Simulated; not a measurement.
# Zn2Al3O8, a composed functional: a self-consistent calculation at fixed positions

Program: an electronic-structure code (development build), plane waves with its own PAW datasets. The cell is a crystal's, with a point defect. It was generated, and needn't be a real material.

## Input

Lengths are in Å, energies in eV and positions fractional. Keys for the starting density, mixing and convergence are left out.

```yaml
crystal:
  lattice:
    - [0.099117, 3.935921, 3.977777]
    - [4.191556, -0.029243, 4.106137]
    - [4.080933, 3.953657, 0.08138]
  atoms:
    - { symbol: Zn, position: [0.140682, 0.13463, 0.109479] }
    - { symbol: Zn, position: [0.867113, 0.865125, 0.895847] }
    - { symbol: Al, position: [0.539369, 0.482855, 0.514377] }
    - { symbol: Al, position: [0.996475, 0.52378, 0.492028] }
    - { symbol: Al, position: [0.514804, 0.482972, 0.021203] }
    - { symbol: O, position: [0.27088, 0.24805, 0.286071] }
    - { symbol: O, position: [0.267504, 0.749006, 0.763472] }
    - { symbol: O, position: [0.245271, 0.277827, 0.736759] }
    - { symbol: O, position: [0.781311, 0.269608, 0.759671] }
    - { symbol: O, position: [0.733588, 0.226262, 0.274621] }
    - { symbol: O, position: [0.730871, 0.742251, 0.732902] }
    - { symbol: O, position: [0.222302, 0.702261, 0.273362] }
    - { symbol: O, position: [0.744067, 0.722469, 0.271484] }
kpoints:
  mp_grid: { grid: [4, 4, 4], shift: [0.0, 0.5, 0.5] }
magnetization:
  spin_polarized: false
scf:
  occupations: { method: fermi_dirac }
  lower_state_search: "off"
hamiltonian:
  pseudopotentials: { kind: paw }
  xc: { exchange: slater, correlation: none }
basis:
  ecutwfc: 420
```

## Result

- Free energy: -12126.3354 eV per cell, -932.7950 eV per atom (its zero depends on the PAW datasets)
- Energy extrapolated to zero smearing: -12126.1836 eV per cell
- Valence electrons: 81
- k-points at the start of the run: 32
- Spin: not polarised

Electrons near each atom are the smooth valence density's integral over a sphere (radii in Å: Zn 1.40, Al 1.40, O 0.95). The spheres may overlap, only waves up to 11 Å⁻¹ are summed, and the values aren't ionic charges.

| Atom | Electrons |
|---|---|
| Zn 1 | 12.42 |
| Zn 2 | 12.62 |
| Al 3 | 3.24 |
| Al 4 | 4.76 |
| Al 5 | 3.68 |
| O 6 | 5.56 |
| O 7 | 5.55 |
| O 8 | 5.68 |
| O 9 | 5.78 |
| O 10 | 5.60 |
| O 11 | 5.60 |
| O 12 | 5.81 |
| O 13 | 5.80 |

Long-wave Fourier components of the smooth valence density, as its integral over the cell times exp(-iG·r), in electrons:

| h k l | d, Å | Re | Im |
|---|---|---|---|
| 0 1 0 | 4.737 | 5.55 | -0.17 |
| 1 1 1 | 4.691 | -5.08 | 0.32 |
| 0 0 1 | 4.570 | 10.4 | -0.21 |
| 1 0 0 | 4.542 | 11.1 | 0.17 |
| 0 1 1 | 4.082 | 2.18 | 0.21 |
| 1 1 0 | 3.997 | -2.29 | 0.97 |
| 1 0 1 | 3.959 | 0.10 | 0.41 |
| 1 2 1 | 2.933 | -18.1 | 0.81 |
| 1 -1 0 | 2.846 | 16.2 | 0.83 |
| 1 1 2 | 2.839 | -16.1 | 2.28 |
| 0 1 -1 | 2.829 | 16.4 | 0.73 |
| 2 1 1 | 2.797 | -15.6 | 0.12 |
| 1 0 -1 | 2.785 | 15.3 | -0.43 |
| 0 2 1 | 2.490 | -14.9 | 0.09 |

This state isn't known to be the ground state.
